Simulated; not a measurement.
# PaNa3F8, PBE: a self-consistent calculation at fixed positions

Program: an electronic-structure code (development build), plane waves with its own PAW datasets. The cell matches entry 4337364 of the Crystallography Open Database, at 1.031 times its volume per atom.

## Input

Lengths are in Å, energies in eV and positions fractional. Keys for the starting density, mixing and convergence are left out.

```yaml
crystal:
  lattice:
    - [0.0, 5.49696, 0.0]
    - [5.49696, 0.0, 0.0]
    - [2.74848, 2.74848, -5.479382]
  atoms:
    - { symbol: Pa, position: [0.0, 0.0, 0.0] }
    - { symbol: Na, position: [0.25, 0.75, 0.5] }
    - { symbol: Na, position: [0.75, 0.25, 0.5] }
    - { symbol: Na, position: [0.5, 0.5, 0.0] }
    - { symbol: F, position: [0.35021, 0.35021, 0.76618] }
    - { symbol: F, position: [0.35021, 0.88361, 0.76618] }
    - { symbol: F, position: [0.88361, 0.88361, 0.76618] }
    - { symbol: F, position: [0.88361, 0.35021, 0.76618] }
    - { symbol: F, position: [0.64979, 0.11639, 0.23382] }
    - { symbol: F, position: [0.64979, 0.64979, 0.23382] }
    - { symbol: F, position: [0.11639, 0.64979, 0.23382] }
    - { symbol: F, position: [0.11639, 0.11639, 0.23382] }
kpoints:
  mp_grid: { grid: [4, 4, 4], shift: [0.0, 0.0, 0.5] }
magnetization:
  spin_polarized: false
scf:
  occupations: { method: fermi_dirac }
  lower_state_search: "off"
hamiltonian:
  pseudopotentials: { kind: paw }
  xc: pbe
basis:
  ecutwfc: 420
```

## Result

- Free energy: -24591.9913 eV per cell, -2049.3326 eV per atom (its zero depends on the PAW datasets)
- Energy extrapolated to zero smearing: -24591.9913 eV per cell
- Valence electrons: 96
- k-points at the start of the run: 11
- Spin: not polarised

Electrons near each atom are the smooth valence density's integral over a sphere (radii in Å: Pa 1.40, Na 1.40, F 0.96). The spheres may overlap, only waves up to 11 Å⁻¹ are summed, and the values aren't ionic charges.

| Atom | Electrons |
|---|---|
| Pa 1 | 9.76 |
| Na 2 | 8.29 |
| Na 3 | 8.29 |
| Na 4 | 8.29 |
| F 5 | 6.72 |
| F 6 | 6.72 |
| F 7 | 6.72 |
| F 8 | 6.72 |
| F 9 | 6.72 |
| F 10 | 6.72 |
| F 11 | 6.72 |
| F 12 | 6.72 |

Long-wave Fourier components of the smooth valence density, as its integral over the cell times exp(-iG·r), in electrons:

| h k l | d, Å | Re | Im |
|---|---|---|---|
| 0 0 1 | 5.479 | 6.37 | 0.00 |
| 0 1 0 | 4.913 | 4.56 | 0.00 |
| 0 1 1 | 4.913 | 4.56 | 0.00 |
| 1 0 0 | 4.913 | 4.56 | 0.00 |
| 1 0 1 | 4.913 | 4.56 | 0.00 |
| 1 1 1 | 3.887 | -0.13 | 0.00 |
| 1 -1 0 | 3.887 | -0.13 | 0.00 |
| 1 1 0 | 3.170 | 25.6 | 0.00 |
| 1 1 2 | 3.170 | 25.6 | 0.00 |
| 1 -1 1 | 3.170 | 25.6 | 0.00 |
| 1 -1 -1 | 3.170 | 25.6 | 0.00 |
| 0 1 2 | 3.042 | -4.73 | 0.00 |
| 0 1 -1 | 3.042 | -4.73 | 0.00 |
| 1 0 2 | 3.042 | -4.73 | 0.00 |

This state isn't known to be the ground state.
